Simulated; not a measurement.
# GaHSiCa, PBEsol: a self-consistent calculation at fixed positions

Program: an electronic-structure code (development build), plane waves with its own PAW datasets. The cell is a slab in vacuum. It was generated, and needn't be a real material.

## Input

Lengths are in Å, energies in eV and positions fractional. Keys for the starting density, mixing and convergence are left out.

```yaml
crystal:
  lattice:
    - [4.672316, 0.0, 0.0]
    - [0.014466, 4.000586, 0.0]
    - [0.0, 0.0, 12.580346]
  atoms:
    - { symbol: Ga, position: [0.582841, 0.0417, 0.220863] }
    - { symbol: H, position: [0.951108, 0.034067, 0.220941] }
    - { symbol: Si, position: [0.435369, 0.558143, 0.132402] }
    - { symbol: Ca, position: [0.008605, 0.074323, 0.043898] }
kpoints:
  mp_grid: { grid: [4, 5, 1], shift: [0.0, 0.0, 0.0] }
magnetization:
  spin_polarized: false
scf:
  occupations: { method: fermi_dirac }
  lower_state_search: "off"
hamiltonian:
  pseudopotentials: { kind: paw }
  xc: pbesol
basis:
  ecutwfc: 420
```

## Result

- Free energy: -6172.7774 eV per cell, -1543.1943 eV per atom (its zero depends on the PAW datasets)
- Energy extrapolated to zero smearing: -6172.7623 eV per cell
- Valence electrons: 28
- k-points at the start of the run: 11
- Spin: not polarised

Electrons near each atom are the smooth valence density's integral over a sphere (radii in Å: Ga 1.40, H 0.66, Si 1.40, Ca 1.40). The spheres may overlap, only waves up to 11 Å⁻¹ are summed, and the values aren't ionic charges.

| Atom | Electrons |
|---|---|
| Ga 1 | 12.12 |
| H 2 | 0.62 |
| Si 3 | 3.21 |
| Ca 4 | 8.41 |

Long-wave Fourier components of the smooth valence density, as its integral over the cell times exp(-iG·r), in electrons:

| h k l | d, Å | Re | Im |
|---|---|---|---|
| 0 0 1 | 12.580 | 14.2 | -19.0 |
| 0 0 2 | 6.290 | -5.01 | -12.2 |
| 1 0 0 | 4.672 | -3.48 | 4.28 |
| 1 0 1 | 4.380 | 8.55 | 7.78 |
| 1 0 -1 | 4.380 | -0.85 | -7.71 |
| 0 0 3 | 4.193 | -2.92 | 3.00 |
| 0 1 0 | 4.001 | 14.8 | -5.12 |
| 0 1 1 | 3.812 | 3.28 | -13.6 |
| 0 1 -1 | 3.812 | 9.44 | 7.85 |
| 1 0 2 | 3.751 | 14.1 | -4.20 |
| 1 0 -2 | 3.751 | 12.0 | -6.18 |
| 0 1 2 | 3.376 | -6.55 | -5.09 |
| 0 1 -2 | 3.376 | -2.73 | 5.33 |
| 0 0 4 | 3.145 | 8.92 | 1.61 |

This state isn't known to be the ground state.
